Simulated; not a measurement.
# Te8Nb3C4, r2SCAN: a self-consistent calculation at fixed positions

Program: an electronic-structure code (development build), plane waves with its own PAW datasets. The cell is a crystal's, with a point defect. It was generated, and needn't be a real material.

## Input

Lengths are in Å, energies in eV and positions fractional. Keys for the starting density, mixing and convergence are left out.

```yaml
crystal:
  lattice:
    - [7.804219, -0.019878, -0.0172]
    - [-0.015339, 6.058051, -0.022958]
    - [-3.480143, -0.016565, 6.650538]
  atoms:
    - { symbol: Te, position: [0.209858, 0.769722, 0.100369] }
    - { symbol: Te, position: [0.816848, 0.242705, 0.403925] }
    - { symbol: Te, position: [0.78649, 0.276549, 0.903335] }
    - { symbol: Te, position: [0.19743, 0.768409, 0.607016] }
    - { symbol: Te, position: [0.714253, 0.744857, 0.644693] }
    - { symbol: Te, position: [0.214774, 0.248985, 0.832544] }
    - { symbol: Te, position: [0.256465, 0.276177, 0.348339] }
    - { symbol: Te, position: [0.717411, 0.767091, 0.130921] }
    - { symbol: Nb, position: [0.497851, 0.481301, 0.21124] }
    - { symbol: Nb, position: [0.540063, 0.52262, 0.811671] }
    - { symbol: Nb, position: [0.49898, 0.969445, 0.680507] }
    - { symbol: C, position: [0.395689, 0.658567, 0.46768] }
    - { symbol: C, position: [0.593678, 0.122407, 0.08186] }
    - { symbol: C, position: [0.612638, 0.35991, 0.583658] }
    - { symbol: C, position: [0.358805, 0.865931, 0.949363] }
kpoints:
  mp_grid: { grid: [3, 3, 3], shift: [0.0, 0.0, 0.0] }
magnetization:
  spin_polarized: false
scf:
  occupations: { method: gaussian, width: 0.1611 }
  lower_state_search: "off"
hamiltonian:
  pseudopotentials: { kind: paw }
  xc: r2scan
total_charge: 1
basis:
  ecutwfc: 500
```

## Result

- Free energy: -70648.4005 eV per cell, -4709.8934 eV per atom (its zero depends on the PAW datasets)
- Energy extrapolated to zero smearing: -70648.3319 eV per cell
- Valence electrons: 182
- k-points at the start of the run: 14
- Spin: not polarised

Electrons near each atom are the smooth valence density's integral over a sphere (radii in Å: Te 1.40, Nb 1.40, C 1.06). The spheres may overlap, only waves up to 11 Å⁻¹ are summed, and the values aren't ionic charges.

| Atom | Electrons |
|---|---|
| Te 1 | 14.21 |
| Te 2 | 14.07 |
| Te 3 | 14.46 |
| Te 4 | 14.26 |
| Te 5 | 14.51 |
| Te 6 | 13.99 |
| Te 7 | 14.01 |
| Te 8 | 14.23 |
| Nb 9 | 11.33 |
| Nb 10 | 11.96 |
| Nb 11 | 11.82 |
| C 12 | 3.62 |
| C 13 | 3.39 |
| C 14 | 3.58 |
| C 15 | 3.57 |

Long-wave Fourier components of the smooth valence density, as its integral over the cell times exp(-iG·r), in electrons:

| h k l | d, Å | Re | Im |
|---|---|---|---|
| 1 0 0 | 6.907 | -30.6 | 1.26 |
| 0 0 1 | 6.643 | 2.15 | 12.1 |
| 1 0 -1 | 6.547 | 0.31 | 9.84 |
| 0 1 0 | 6.058 | -9.65 | 2.86 |
| 1 -1 0 | 4.572 | 5.36 | 5.81 |
| 1 1 0 | 4.536 | 13.5 | -14.5 |
| 0 1 -1 | 4.493 | 2.23 | -5.20 |
| 0 1 1 | 4.459 | -6.66 | 8.00 |
| 1 -1 -1 | 4.447 | -1.07 | 3.50 |
| 1 1 -1 | 4.446 | -9.45 | 5.98 |
| 1 0 1 | 3.955 | -4.43 | -3.55 |
| 2 0 -1 | 3.895 | -14.4 | -10.8 |
| 1 0 -2 | 3.752 | 12.5 | -8.91 |
| 2 0 0 | 3.453 | -48.8 | -14.8 |

This state isn't known to be the ground state.
